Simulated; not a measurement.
# Ga4Cl4Te4, r2SCAN: a self-consistent calculation at fixed positions

Program: an electronic-structure code (development build), plane waves with its own PAW datasets. The cell is disordered. It was generated, and needn't be a real material.

## Input

Lengths are in Å, energies in eV and positions fractional. Keys for the starting density, mixing and convergence are left out.

```yaml
crystal:
  lattice:
    - [8.311784, 0.107121, -0.078813]
    - [-0.864443, 8.698943, 0.662909]
    - [1.579651, 0.204625, 5.049061]
  atoms:
    - { symbol: Ga, position: [0.655321, 0.270443, 0.578556] }
    - { symbol: Ga, position: [0.637992, 0.994356, 0.00821] }
    - { symbol: Ga, position: [0.049837, 0.363478, 0.40368] }
    - { symbol: Ga, position: [0.448695, 0.399709, 0.216023] }
    - { symbol: Cl, position: [0.391672, 0.870835, 0.683278] }
    - { symbol: Cl, position: [0.621361, 0.695165, 0.345993] }
    - { symbol: Cl, position: [0.033114, 0.871973, 0.804005] }
    - { symbol: Cl, position: [0.321811, 0.1324, 0.973707] }
    - { symbol: Te, position: [0.917479, 0.013645, 0.335699] }
    - { symbol: Te, position: [0.213249, 0.740523, 0.27768] }
    - { symbol: Te, position: [0.251149, 0.50477, 0.792711] }
    - { symbol: Te, position: [0.809943, 0.564622, 0.819708] }
kpoints:
  mp_grid: { grid: [3, 2, 4], shift: [0.0, 0.5, 0.0] }
magnetization:
  spin_polarized: false
scf:
  occupations: { method: fermi_dirac, width: 0.0944 }
  lower_state_search: "off"
hamiltonian:
  pseudopotentials: { kind: paw }
  xc: r2scan
basis:
  ecutwfc: 500
```

## Result

- Free energy: -47472.3182 eV per cell, -3956.0265 eV per atom (its zero depends on the PAW datasets)
- Energy extrapolated to zero smearing: -47472.1737 eV per cell
- Valence electrons: 144
- k-points at the start of the run: 12
- Spin: not polarised

Electrons near each atom are the smooth valence density's integral over a sphere (radii in Å: Ga 1.40, Cl 1.28, Te 1.40). The spheres may overlap, only waves up to 11 Å⁻¹ are summed, and the values aren't ionic charges.

| Atom | Electrons |
|---|---|
| Ga 1 | 11.51 |
| Ga 2 | 11.43 |
| Ga 3 | 11.54 |
| Ga 4 | 11.52 |
| Cl 5 | 6.11 |
| Cl 6 | 6.09 |
| Cl 7 | 6.09 |
| Cl 8 | 6.12 |
| Te 9 | 13.81 |
| Te 10 | 13.75 |
| Te 11 | 13.85 |
| Te 12 | 13.82 |

Long-wave Fourier components of the smooth valence density, as its integral over the cell times exp(-iG·r), in electrons:

| h k l | d, Å | Re | Im |
|---|---|---|---|
| 0 1 0 | 8.680 | -10.6 | 2.31 |
| 1 0 0 | 7.903 | 0.57 | -2.96 |
| 1 -1 0 | 6.211 | -6.54 | 6.87 |
| 1 1 0 | 5.535 | 11.6 | 20.5 |
| 0 0 1 | 5.036 | -3.57 | -5.39 |
| 1 0 1 | 4.974 | -19.5 | -5.66 |
| 0 1 1 | 4.583 | 4.11 | -3.18 |
| 1 1 1 | 4.387 | -14.1 | -8.95 |
| 0 2 0 | 4.340 | 17.4 | 12.8 |
| 1 -1 1 | 4.247 | 20.4 | -20.0 |
| 0 1 -1 | 4.159 | 7.32 | 19.8 |
| 1 -2 0 | 4.004 | -4.45 | 11.0 |
| 2 0 0 | 3.951 | -10.5 | -4.89 |
| 1 0 -1 | 3.767 | -5.97 | -0.06 |

This state isn't known to be the ground state.
